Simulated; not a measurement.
# CaK2C2O6, r2SCAN: a self-consistent calculation at fixed positions

Program: an electronic-structure code (development build), plane waves with its own PAW datasets. The cell matches entry 9000391 of the Crystallography Open Database, at 1.014 times its volume per atom.

## Input

Lengths are in Å, energies in eV and positions fractional. Keys for the starting density, mixing and convergence are left out.

```yaml
crystal:
  lattice:
    - [2.702952, 4.681643, 0.0]
    - [-2.702952, 4.681643, 0.0]
    - [0.0, -3.121095, 6.069081]
  atoms:
    - { symbol: Ca, position: [0.0, 0.0, 0.0] }
    - { symbol: K, position: [0.213, 0.213, 0.639] }
    - { symbol: K, position: [0.787, 0.787, 0.361] }
    - { symbol: C, position: [0.586, 0.586, 0.758] }
    - { symbol: C, position: [0.414, 0.414, 0.242] }
    - { symbol: O, position: [0.724, 0.31, 0.758] }
    - { symbol: O, position: [0.724, 0.724, 0.758] }
    - { symbol: O, position: [0.31, 0.724, 0.758] }
    - { symbol: O, position: [0.276, 0.69, 0.242] }
    - { symbol: O, position: [0.69, 0.276, 0.242] }
    - { symbol: O, position: [0.276, 0.276, 0.242] }
kpoints:
  mp_grid: { grid: [4, 4, 3], shift: [0.5, 0.5, 0.0] }
magnetization:
  spin_polarized: false
scf:
  occupations: { method: methfessel_paxton, width: 0.2159 }
  lower_state_search: "off"
hamiltonian:
  pseudopotentials: { kind: paw }
  xc: r2scan
basis:
  ecutwfc: 500
```

## Result

- Free energy: -8829.7584 eV per cell, -802.7053 eV per atom (its zero depends on the PAW datasets)
- Energy extrapolated to zero smearing: -8829.7584 eV per cell
- Valence electrons: 72
- k-points at the start of the run: 16
- Spin: not polarised

Electrons near each atom are the smooth valence density's integral over a sphere (radii in Å: Ca 1.40, K 1.40, C 1.06, O 0.95). The spheres may overlap, only waves up to 11 Å⁻¹ are summed, and the values aren't ionic charges.

| Atom | Electrons |
|---|---|
| Ca 1 | 8.50 |
| K 2 | 7.86 |
| K 3 | 7.86 |
| C 4 | 5.88 |
| C 5 | 5.88 |
| O 6 | 5.98 |
| O 7 | 5.98 |
| O 8 | 5.98 |
| O 9 | 5.98 |
| O 10 | 5.98 |
| O 11 | 5.98 |

Long-wave Fourier components of the smooth valence density, as its integral over the cell times exp(-iG·r), in electrons:

| h k l | d, Å | Re | Im |
|---|---|---|---|
| 0 0 1 | 6.069 | 0.61 | 0.00 |
| 0 1 0 | 4.534 | -1.83 | 0.00 |
| 1 1 -1 | 4.534 | -1.83 | 0.00 |
| 1 0 0 | 4.534 | -1.83 | 0.00 |
| 0 1 -1 | 4.163 | 8.67 | 0.00 |
| 1 1 0 | 4.163 | 8.67 | 0.00 |
| 1 0 -1 | 4.163 | 8.67 | 0.00 |
| 0 1 1 | 3.264 | -0.12 | 0.00 |
| 1 0 1 | 3.264 | -0.12 | 0.00 |
| 1 1 -2 | 3.264 | -0.12 | 0.00 |
| 0 0 2 | 3.034 | -27.5 | 0.00 |
| 1 1 1 | 2.874 | 24.8 | 0.00 |
| 0 1 -2 | 2.874 | 24.8 | 0.00 |
| 1 0 -2 | 2.874 | 24.8 | 0.00 |

This state isn't known to be the ground state.
